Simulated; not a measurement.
# Th2C4, PBE: a self-consistent calculation at fixed positions

Program: an electronic-structure code (development build), plane waves with its own PAW datasets. The cell matches entry 4124655 of the Crystallography Open Database, at 1.049 times its volume per atom.

## Input

Lengths are in Å, energies in eV and positions fractional. Keys for the starting density, mixing and convergence are left out.

```yaml
crystal:
  lattice:
    - [3.317129, 2.153848, 0.0]
    - [3.317129, -2.153848, 0.0]
    - [1.612348, 0.0, -6.466766]
  atoms:
    - { symbol: Th, position: [0.202, 0.798, 0.75] }
    - { symbol: Th, position: [0.798, 0.202, 0.25] }
    - { symbol: C, position: [0.422, 0.158, 0.918] }
    - { symbol: C, position: [0.842, 0.578, 0.582] }
    - { symbol: C, position: [0.578, 0.842, 0.082] }
    - { symbol: C, position: [0.158, 0.422, 0.418] }
kpoints:
  mp_grid: { grid: [5, 5, 3], shift: [0.5, 0.5, 0.5] }
magnetization:
  spin_polarized: false
scf:
  occupations: { method: fermi_dirac }
  lower_state_search: "off"
hamiltonian:
  pseudopotentials: { kind: paw }
  xc: pbe
basis:
  ecutwfc: 420
```

## Result

- Free energy: -27470.9850 eV per cell, -4578.4975 eV per atom (its zero depends on the PAW datasets)
- Energy extrapolated to zero smearing: -27470.9251 eV per cell
- Valence electrons: 40
- k-points at the start of the run: 24
- Spin: not polarised

Electrons near each atom are the smooth valence density's integral over a sphere (radii in Å: Th 1.40, C 1.06). The spheres may overlap, only waves up to 11 Å⁻¹ are summed, and the values aren't ionic charges.

| Atom | Electrons |
|---|---|
| Th 1 | 8.68 |
| Th 2 | 8.68 |
| C 3 | 3.96 |
| C 4 | 3.96 |
| C 5 | 3.96 |
| C 6 | 3.96 |

Long-wave Fourier components of the smooth valence density, as its integral over the cell times exp(-iG·r), in electrons:

| h k l | d, Å | Re | Im |
|---|---|---|---|
| 0 1 0 | 3.580 | 1.05 | 0.00 |
| 1 0 0 | 3.580 | 1.05 | 0.00 |
| 0 1 1 | 3.328 | -1.57 | 0.00 |
| 1 0 1 | 3.328 | 1.57 | 0.00 |
| 0 0 2 | 3.233 | -3.88 | 0.00 |
| 1 1 0 | 3.219 | -0.15 | 0.00 |
| 0 1 -1 | 2.967 | 12.0 | 0.00 |
| 1 0 -1 | 2.967 | -12.0 | 0.00 |
| 1 1 2 | 2.620 | -12.5 | 0.00 |
| 0 1 2 | 2.578 | 2.31 | 0.00 |
| 1 0 2 | 2.578 | 2.31 | 0.00 |
| 0 1 -2 | 2.253 | -5.35 | 0.00 |
| 1 0 -2 | 2.253 | -5.35 | 0.00 |
| 1 -1 0 | 2.154 | -2.71 | 0.00 |

This state isn't known to be the ground state.
